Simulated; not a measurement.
# NiTe, PBE +U: a self-consistent calculation at fixed positions

Program: an electronic-structure code (development build), plane waves with its own PAW datasets. The cell is a known structure type with other elements put in, at an estimated volume. It was generated, and needn't be a real material.

## Input

Lengths are in Å, energies in eV and positions fractional. Keys for the starting density, mixing and convergence are left out.

```yaml
crystal:
  lattice:
    - [0.0, 2.78254266, 2.78254266]
    - [2.78254266, 0.0, 2.78254266]
    - [2.78254266, 2.78254266, 0.0]
  atoms:
    - { symbol: Ni, position: [0.0, 0.0, 0.0], spin: 0.72 }
    - { symbol: Te, position: [0.5, 0.5, 0.5], spin: 0.6 }
kpoints:
  mp_grid: { grid: [6, 6, 6], shift: [0.0, 0.0, 0.0] }
magnetization:
  spin_polarized: true
scf:
  occupations: { method: gaussian, width: 0.0222 }
hamiltonian:
  pseudopotentials: { kind: paw }
  xc: pbe
  hubbard:
    projectors: all-electron-ortho-atomic
    sites: [{ species: Ni, l: d, u_eff: 1.95 }]
basis:
  ecutwfc: 420
```

## Result

- Free energy: -12818.7478 eV per cell, -6409.3739 eV per atom (its zero depends on the PAW datasets)
- Valence electrons: 34
- Spin: collinear
- Total spin moment of the cell: about 0.0 μB

Electrons near each atom are the smooth valence density's integral over a sphere (radii in Å: Ni 1.38, Te 1.40). The spheres may overlap, only waves up to 11 Å⁻¹ are summed, and the values aren't ionic charges. The spin moments are the program's own, from other spheres that don't overlap.

| Atom | Electrons | Spin moment, μB |
|---|---|---|
| Ni 1 | 17.34 | 0.04 |
| Te 2 | 13.99 | 0.00 |

Eigenvalues of the Hubbard occupation matrices (spin up; spin down):

- Ni 1 3d: 0.80 0.80 0.97 0.97 0.97; 0.78 0.78 0.97 0.97 0.97

Long-wave Fourier components of the smooth valence density, as the integral over the cell of the density times exp(-iG·r), in electrons:

| h k l | d, Å | Re | Im |
|---|---|---|---|
| 0 0 1 | 3.213 | 4.17 | 0.00 |
| 0 1 0 | 3.213 | 4.17 | 0.00 |
| 1 0 0 | 3.213 | 4.17 | 0.00 |
| 1 1 1 | 3.213 | 4.17 | 0.00 |
| 0 1 1 | 2.783 | 21.8 | 0.00 |
| 1 0 1 | 2.783 | 21.8 | 0.00 |
| 1 1 0 | 2.783 | 21.8 | 0.00 |
| 0 1 -1 | 1.968 | 16.2 | 0.00 |
| 1 0 -1 | 1.968 | 16.2 | 0.00 |
| 1 1 2 | 1.968 | 16.2 | 0.00 |
| 1 2 1 | 1.968 | 16.2 | 0.00 |
| 1 -1 0 | 1.968 | 16.2 | 0.00 |
| 2 1 1 | 1.968 | 16.2 | 0.00 |
| 0 1 2 | 1.678 | 4.31 | 0.00 |

This state isn't known to be the ground state.
